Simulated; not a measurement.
# O4Ag2Cu2, PBE: a self-consistent calculation at fixed positions

Program: an electronic-structure code (development build), plane waves with its own PAW datasets. The cell is a crystal's, with a point defect. It was generated, and needn't be a real material.

## Input

Lengths are in Å, energies in eV and positions fractional. Keys for the starting density, mixing and convergence are left out.

```yaml
crystal:
  lattice:
    - [5.551949, 0.006982, 0.053027]
    - [0.00334, 2.91397, -0.037754]
    - [-1.735354, -0.079959, 5.674991]
  atoms:
    - { symbol: O, position: [0.29309, 0.480871, 0.36086] }
    - { symbol: O, position: [0.682987, 0.98743, 0.13736] }
    - { symbol: O, position: [0.686461, 0.528584, 0.654508] }
    - { symbol: O, position: [0.288155, 0.004194, 0.839976] }
    - { symbol: Ag, position: [0.503888, 0.027284, 0.491567] }
    - { symbol: Cu, position: [0.502669, 0.518312, 0.012143] }
    - { symbol: Ag, position: [0.972041, 0.977529, 0.98672] }
    - { symbol: Cu, position: [0.006639, 0.544294, 0.521121] }
kpoints:
  mp_grid: { grid: [4, 6, 3], shift: [0.0, 0.0, 0.5] }
magnetization:
  spin_polarized: false
scf:
  occupations: { method: fermi_dirac }
  lower_state_search: "off"
hamiltonian:
  pseudopotentials: { kind: paw }
  xc: pbe
basis:
  ecutwfc: 420
```

## Result

- Free energy: -30690.9421 eV per cell, -3836.3678 eV per atom (its zero depends on the PAW datasets)
- Energy extrapolated to zero smearing: -30690.8977 eV per cell
- Valence electrons: 100
- k-points at the start of the run: 38
- Spin: not polarised

Electrons near each atom are the smooth valence density's integral over a sphere (radii in Å: O 0.95, Ag 1.40, Cu 1.40). The spheres may overlap, only waves up to 11 Å⁻¹ are summed, and the values aren't ionic charges.

| Atom | Electrons |
|---|---|
| O 1 | 5.74 |
| O 2 | 5.72 |
| O 3 | 5.74 |
| O 4 | 5.56 |
| Ag 5 | 19.31 |
| Cu 6 | 19.58 |
| Ag 7 | 18.12 |
| Cu 8 | 18.19 |

Long-wave Fourier components of the smooth valence density, as the integral over the cell of the density times exp(-iG·r), in electrons:

| h k l | d, Å | Re | Im |
|---|---|---|---|
| 0 0 1 | 5.690 | 0.02 | 2.29 |
| 1 0 0 | 5.325 | -7.22 | 2.27 |
| 1 0 -1 | 4.590 | -2.15 | -1.32 |
| 1 0 1 | 3.433 | -3.28 | 8.76 |
| 0 1 0 | 2.913 | -3.56 | 5.70 |
| 1 0 -2 | 2.870 | -13.6 | 2.15 |
| 0 0 2 | 2.845 | 46.6 | -2.73 |
| 2 0 -1 | 2.726 | -0.21 | 4.14 |
| 2 0 0 | 2.662 | 36.8 | -0.18 |
| 0 1 -1 | 2.622 | 10.4 | 1.65 |
| 0 1 1 | 2.566 | 7.72 | 1.12 |
| 1 -1 0 | 2.562 | 1.87 | -2.81 |
| 1 1 0 | 2.550 | -1.29 | 7.78 |
| 1 1 -1 | 2.479 | 32.6 | -4.24 |

This state isn't known to be the ground state.
